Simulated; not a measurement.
# NaO3Fe2, r2SCAN with spin-orbit coupling: a self-consistent calculation at fixed positions

Program: an electronic-structure code (development build), plane waves with its own PAW datasets. The cell is strained, with displaced atoms. It was generated, and needn't be a real material.

## Input

Lengths are in Å, energies in eV and positions fractional. Keys for the starting density, mixing and convergence are left out.

```yaml
crystal:
  lattice:
    - [3.055424, 0.117377, -0.077798]
    - [-1.426061, 2.486949, 0.13381]
    - [-0.198592, 0.279757, 8.082815]
  atoms:
    - { symbol: Na, position: [0.021066, 0.993062, 0.499474] }
    - { symbol: O, position: [0.310409, 0.66749, 0.652565] }
    - { symbol: O, position: [0.704153, 0.296411, 0.323415] }
    - { symbol: O, position: [0.046723, 0.041334, 0.012984] }
    - { symbol: Fe, position: [0.231388, 0.506133, 0.157307], spin: 4, spin_axis: [-0.02455, 0.03458, 0.9991] }
    - { symbol: Fe, position: [0.692106, 0.413719, 0.821043], spin: -4, spin_axis: [-0.02455, 0.03458, 0.9991] }
kpoints:
  mp_grid: { grid: [7, 7, 3], shift: [0.0, 0.5, 0.5] }
magnetization:
  noncollinear: true
  spin_orbit: true
scf:
  occupations: { method: fermi_dirac }
hamiltonian:
  pseudopotentials: { kind: paw_fr }
  xc: r2scan
basis:
  ecutwfc: 500
```

## Result

- Free energy: -12162.7641 eV per cell, -2027.1274 eV per atom (its zero depends on the PAW datasets)
- Energy extrapolated to zero smearing: -12162.7276 eV per cell
- Valence electrons: 59
- k-points at the start of the run: 147
- Spin: spinor wavefunctions
- Total spin moment of the cell: about (0.0, 0.0, 0.5) μB

Electrons near each atom are the smooth valence density's integral over a sphere (radii in Å: Na 1.40, O 0.95, Fe 1.40). The spheres may overlap, only waves up to 11 Å⁻¹ are summed, and the values aren't ionic charges. The spin moments are the program's own, under a smooth weight round each atom that overlaps its neighbours', so an atom can show some of a neighbour's spin and they needn't add up to the total.

| Atom | Electrons | Spin moment (x, y, z), μB |
|---|---|---|
| Na 1 | 9.13 | 0.00, 0.00, 0.00 |
| O 2 | 5.67 | 0.01, -0.02, -0.49 |
| O 3 | 5.65 | -0.02, 0.02, 0.65 |
| O 4 | 5.80 | -0.01, 0.02, 0.53 |
| Fe 5 | 16.02 | -0.09, 0.13, 3.72 |
| Fe 6 | 15.17 | 0.09, -0.12, -3.48 |

Long-wave Fourier components of the smooth valence density, as its integral over the cell times exp(-iG·r), in electrons:

| h k l | d, Å | Re | Im |
|---|---|---|---|
| 0 0 1 | 8.058 | 6.00 | 0.08 |
| 0 0 2 | 4.029 | -5.58 | -3.32 |
| 1 0 0 | 2.709 | 5.07 | -2.49 |
| 0 0 3 | 2.686 | -14.8 | -3.50 |
| 1 0 -1 | 2.574 | 8.84 | 3.53 |
| 1 0 1 | 2.561 | -12.7 | -6.19 |
| 0 1 0 | 2.535 | -11.9 | -5.97 |
| 1 -1 0 | 2.522 | 0.91 | -0.29 |
| 0 1 1 | 2.471 | -11.2 | -3.84 |
| 1 -1 -1 | 2.465 | -13.7 | 1.02 |
| 0 1 -1 | 2.368 | -8.66 | -3.20 |
| 1 -1 1 | 2.352 | 11.3 | 1.53 |
| 1 0 -2 | 2.257 | 33.1 | -0.87 |
| 1 0 2 | 2.239 | -9.44 | -8.23 |

This state isn't known to be the ground state.
